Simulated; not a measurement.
# NbF3Co, PBE0: a self-consistent calculation at fixed positions

Program: an electronic-structure code (development build), plane waves with its own PAW datasets. The cell is a known structure type with other elements put in, at an estimated volume. It was generated, and needn't be a real material.

## Input

Lengths are in Å, energies in eV and positions fractional. Keys for the starting density, mixing and convergence are left out.

```yaml
crystal:
  lattice:
    - [3.693278, 0.0, 0.0]
    - [0.0, 3.693278, 0.0]
    - [0.0, 0.0, 3.693278]
  atoms:
    - { symbol: Nb, position: [0.0, 0.0, 0.0], spin: 1.0 }
    - { symbol: F, position: [0.0, 0.5, 0.5] }
    - { symbol: F, position: [0.5, 0.0, 0.5] }
    - { symbol: F, position: [0.5, 0.5, 0.0] }
    - { symbol: Co, position: [0.5, 0.5, 0.5], spin: -3.0 }
kpoints:
  mp_grid: { grid: [5, 5, 5], shift: [0, 0, 0] }
magnetization:
  spin_polarized: true
scf:
  occupations: { method: fermi_dirac }
hamiltonian:
  pseudopotentials: { kind: paw }
  xc: pbe0
basis:
  ecutwfc: 420
```

## Result

- Free energy: -12098.4169 eV per cell, -2419.6834 eV per atom (its zero depends on the PAW datasets)
- Energy extrapolated to zero smearing: -12098.4142 eV per cell
- Valence electrons: 51
- k-points at the start of the run: 10
- Spin: collinear
- Total spin moment of the cell: about 1.0 μB

Electrons near each atom are the smooth valence density's integral over a sphere (radii in Å: Nb 1.40, F 0.96, Co 1.39). The spheres may overlap, only waves up to 11 Å⁻¹ are summed, and the values aren't ionic charges. The spin moments are the program's own, from other spheres that don't overlap.

| Atom | Electrons | Spin moment, μB |
|---|---|---|
| Nb 1 | 11.27 | 2.54 |
| F 2 | 6.89 | -0.01 |
| F 3 | 6.89 | -0.01 |
| F 4 | 6.89 | -0.01 |
| Co 5 | 18.35 | -2.44 |

Long-wave Fourier components of the smooth valence density, as its integral over the cell times exp(-iG·r), in electrons:

| h k l | d, Å | Re | Im |
|---|---|---|---|
| 0 0 1 | 3.693 | -11.2 | 0.00 |
| 0 1 0 | 3.693 | -11.2 | 0.00 |
| 1 0 0 | 3.693 | -11.2 | 0.00 |
| 0 1 1 | 2.611 | 12.6 | 0.00 |
| 0 1 -1 | 2.611 | 12.4 | 0.00 |
| 1 0 1 | 2.611 | 12.4 | 0.00 |
| 1 0 -1 | 2.611 | 12.6 | 0.00 |
| 1 1 0 | 2.611 | 12.4 | 0.00 |
| 1 -1 0 | 2.611 | 12.6 | 0.00 |
| 1 1 1 | 2.132 | 7.02 | 0.00 |
| 1 1 -1 | 2.132 | 7.02 | 0.00 |
| 1 -1 1 | 2.132 | 6.86 | 0.00 |
| 1 -1 -1 | 2.132 | 7.14 | 0.00 |
| 0 0 2 | 1.847 | 23.2 | 0.00 |

This state isn't known to be the ground state. A hybrid can settle in a wrong state on a partly filled d or f shell, so these values are doubtful.
